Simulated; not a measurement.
# CuP, r2SCAN: a self-consistent calculation at fixed positions

Program: an electronic-structure code (development build), plane waves with its own PAW datasets. The cell is a known structure type with other elements put in, then strained and with its atoms displaced. It was generated, and needn't be a real material.

## Input

Lengths are in Å, energies in eV and positions fractional. Keys for the starting density, mixing and convergence are left out.

```yaml
crystal:
  lattice:
    - [-0.030276, 2.355021, 2.441944]
    - [2.250851, -0.029589, 2.441257]
    - [2.247312, 2.350795, -0.02605]
  atoms:
    - { symbol: Cu, position: [0.026152, 0.949338, 0.084302] }
    - { symbol: P, position: [0.531941, 0.476438, 0.479635] }
kpoints:
  mp_grid: { grid: [7, 7, 7], shift: [0.0, 0.5, 0.5] }
magnetization:
  spin_polarized: false
scf:
  occupations: { method: fermi_dirac }
  lower_state_search: "off"
hamiltonian:
  pseudopotentials: { kind: paw }
  xc: r2scan
basis:
  ecutwfc: 500
```

## Result

- Free energy: -7389.5859 eV per cell, -3694.7929 eV per atom (its zero depends on the PAW datasets)
- Energy extrapolated to zero smearing: -7389.5702 eV per cell
- Valence electrons: 24
- k-points at the start of the run: 172
- Spin: not polarised

Electrons near each atom are the smooth valence density's integral over a sphere (radii in Å: Cu 1.40, P 1.39). The spheres may overlap, only waves up to 11 Å⁻¹ are summed, and the values aren't ionic charges.

| Atom | Electrons |
|---|---|
| Cu 1 | 19.16 |
| P 2 | 4.93 |

Long-wave Fourier components of the smooth valence density, as its integral over the cell times exp(-iG·r), in electrons:

| h k l | d, Å | Re | Im |
|---|---|---|---|
| 1 0 0 | 2.738 | 12.4 | -1.99 |
| 0 1 0 | 2.736 | 11.8 | 4.16 |
| 0 0 1 | 2.729 | 10.6 | -7.26 |
| 1 1 1 | 2.690 | 11.5 | -5.21 |
| 1 1 0 | 2.454 | 13.9 | 1.97 |
| 1 0 1 | 2.367 | 10.6 | -8.28 |
| 0 1 1 | 2.264 | 12.8 | -2.46 |
| 0 1 -1 | 1.713 | 6.50 | 7.41 |
| 2 1 1 | 1.695 | 8.35 | -5.03 |
| 1 0 -1 | 1.674 | 8.94 | 3.48 |
| 1 2 1 | 1.655 | 9.45 | -0.57 |
| 1 -1 0 | 1.648 | 8.31 | -4.37 |
| 1 1 2 | 1.624 | 5.64 | -7.38 |
| 1 1 -1 | 1.471 | 6.66 | 5.31 |

This state isn't known to be the ground state.
